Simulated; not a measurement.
# Cu2Cr4S8, r2SCAN: a self-consistent calculation at fixed positions

Program: an electronic-structure code (development build), plane waves with its own PAW datasets. The cell is disordered. It was generated, and needn't be a real material.

## Input

Lengths are in Å, energies in eV and positions fractional. Keys for the starting density, mixing and convergence are left out.

```yaml
crystal:
  lattice:
    - [5.449206, 0.707964, -0.261591]
    - [-0.186242, 6.747037, -0.333321]
    - [-0.854737, -0.672283, 6.711724]
  atoms:
    - { symbol: Cu, position: [0.932742, 0.707037, 0.441935] }
    - { symbol: Cu, position: [0.918141, 0.82946, 0.062889] }
    - { symbol: Cr, position: [0.558477, 0.573119, 0.105883] }
    - { symbol: Cr, position: [0.638817, 0.512163, 0.694592] }
    - { symbol: Cr, position: [0.152243, 0.42509, 0.711029] }
    - { symbol: Cr, position: [0.635109, 0.120019, 0.460961] }
    - { symbol: S, position: [0.135392, 0.458357, 0.173597] }
    - { symbol: S, position: [0.12819, 0.052496, 0.524666] }
    - { symbol: S, position: [0.443068, 0.77347, 0.445112] }
    - { symbol: S, position: [0.365263, 0.950435, 0.123745] }
    - { symbol: S, position: [0.777324, 0.209361, 0.134559] }
    - { symbol: S, position: [0.255273, 0.807009, 0.767295] }
    - { symbol: S, position: [0.443624, 0.12459, 0.855524] }
    - { symbol: S, position: [0.995704, 0.110349, 0.852305] }
kpoints:
  mp_grid: { grid: [4, 3, 3], shift: [0.0, 0.0, 0.5] }
magnetization:
  spin_polarized: false
scf:
  occupations: { method: fermi_dirac, width: 0.1167 }
  lower_state_search: "off"
hamiltonian:
  pseudopotentials: { kind: paw }
  xc: r2scan
basis:
  ecutwfc: 500
```

## Result

- Free energy: -34023.2004 eV per cell, -2430.2286 eV per atom (its zero depends on the PAW datasets)
- Energy extrapolated to zero smearing: -34022.7780 eV per cell
- Valence electrons: 142
- k-points at the start of the run: 19
- Spin: not polarised

Electrons near each atom are the smooth valence density's integral over a sphere (radii in Å: Cu 1.40, Cr 1.40, S 1.32). The spheres may overlap, only waves up to 11 Å⁻¹ are summed, and the values aren't ionic charges.

| Atom | Electrons |
|---|---|
| Cu 1 | 18.27 |
| Cu 2 | 18.17 |
| Cr 3 | 12.85 |
| Cr 4 | 12.84 |
| Cr 5 | 12.89 |
| Cr 6 | 12.82 |
| S 7 | 5.09 |
| S 8 | 5.33 |
| S 9 | 5.28 |
| S 10 | 5.30 |
| S 11 | 5.25 |
| S 12 | 5.37 |
| S 13 | 5.29 |
| S 14 | 5.32 |

Long-wave Fourier components of the smooth valence density, as the integral over the cell of the density times exp(-iG·r), in electrons:

| h k l | d, Å | Re | Im |
|---|---|---|---|
| 0 1 0 | 6.667 | -6.52 | 21.7 |
| 0 0 1 | 6.628 | -3.72 | 0.30 |
| 1 0 0 | 5.390 | 10.6 | 15.0 |
| 0 1 -1 | 5.033 | -13.5 | 14.5 |
| 1 0 -1 | 4.586 | -14.5 | -0.27 |
| 0 1 1 | 4.426 | 18.6 | -7.74 |
| 1 1 0 | 4.364 | -1.52 | 17.4 |
| 1 1 -1 | 4.087 | -0.01 | -6.85 |
| 1 -1 0 | 4.038 | 13.2 | -16.9 |
| 1 0 1 | 3.869 | 12.8 | -5.03 |
| 1 -1 -1 | 3.530 | 25.7 | 6.00 |
| 1 -1 1 | 3.372 | 14.3 | 5.39 |
| 0 2 0 | 3.333 | 1.24 | -9.37 |
| 1 1 1 | 3.321 | 23.8 | -7.04 |

This state isn't known to be the ground state. Spin polarisation was switched off, and a magnetic state may lie much lower.
